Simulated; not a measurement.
# LuO6RuBa2, a composed functional: a self-consistent calculation at fixed positions

Program: an electronic-structure code (development build), plane waves with its own PAW datasets. The cell is strained, with displaced atoms. It was generated, and needn't be a real material.

## Input

Lengths are in Å, energies in eV and positions fractional. Keys for the starting density, mixing and convergence are left out.

```yaml
crystal:
  lattice:
    - [0.014524, 4.027943, 4.039882]
    - [4.059995, 0.014987, 4.03942]
    - [4.049666, 4.017152, 0.025315]
  atoms:
    - { symbol: Lu, position: [0.005547, 0.991653, 0.991645] }
    - { symbol: O, position: [0.711789, 0.273729, 0.267697] }
    - { symbol: O, position: [0.249127, 0.737649, 0.259846] }
    - { symbol: O, position: [0.250648, 0.75602, 0.73119] }
    - { symbol: O, position: [0.716479, 0.29012, 0.738716] }
    - { symbol: O, position: [0.258254, 0.260793, 0.723018] }
    - { symbol: O, position: [0.717729, 0.761919, 0.248313] }
    - { symbol: Ru, position: [0.484761, 0.498029, 0.513216] }
    - { symbol: Ba, position: [0.253358, 0.230574, 0.266344] }
    - { symbol: Ba, position: [0.7602, 0.747148, 0.733491] }
kpoints:
  mp_grid: { grid: [2, 2, 2], shift: [0, 0, 0] }
magnetization:
  spin_polarized: false
scf:
  occupations: { method: gaussian, width: 0.0231 }
hamiltonian:
  pseudopotentials: { kind: paw }
  xc:
    exchange: pbe
    correlation: pbe
    exx: { coeff: 0.325, omega: 0.32 }
basis:
  ecutwfc: 420
```

## Result

The hybrid ran on the mesh above. Its free energy and density were then corrected to a 4×4×4 mesh, by adding the change that a PBE run showed between the two meshes.

- Free energy: -35935.0117 eV per cell, -3593.5012 eV per atom (its zero depends on the PAW datasets)
- Valence electrons: 97
- k-points at the start of the run: 8
- Spin: not polarised

Electrons near each atom are the smooth valence density's integral over a sphere (radii in Å: Lu 1.40, O 0.95, Ru 1.40, Ba 1.40). The spheres may overlap, only waves up to 11 Å⁻¹ are summed, and the values aren't ionic charges.

| Atom | Electrons |
|---|---|
| Lu 1 | 23.61 |
| O 2 | 5.76 |
| O 3 | 5.80 |
| O 4 | 5.84 |
| O 5 | 5.81 |
| O 6 | 5.82 |
| O 7 | 5.78 |
| Ru 8 | 16.28 |
| Ba 9 | 7.42 |
| Ba 10 | 7.41 |

Long-wave Fourier components of the smooth valence density, as its integral over the cell times exp(-iG·r), in electrons:

| h k l | d, Å | Re | Im |
|---|---|---|---|
| 1 1 1 | 4.674 | 7.68 | 1.09 |
| 1 0 0 | 4.652 | 4.93 | -2.30 |
| 0 1 0 | 4.651 | 6.69 | 1.26 |
| 0 0 1 | 4.635 | 4.36 | 1.93 |
| 0 1 1 | 4.048 | 31.2 | 0.78 |
| 1 1 0 | 4.027 | 31.2 | 1.74 |
| 1 0 1 | 4.015 | 31.3 | 2.78 |
| 1 2 1 | 2.864 | 23.1 | 2.83 |
| 2 1 1 | 2.852 | 23.3 | 0.22 |
| 1 1 2 | 2.852 | 23.0 | 2.79 |
| 1 -1 0 | 2.849 | 23.5 | -3.62 |
| 1 0 -1 | 2.846 | 23.0 | -0.09 |
| 0 1 -1 | 2.834 | 23.1 | 2.62 |
| 1 2 2 | 2.444 | 9.56 | 2.80 |

A later search on this cell and these settings reached a state 17 meV per atom lower, so the state above isn't the ground state.
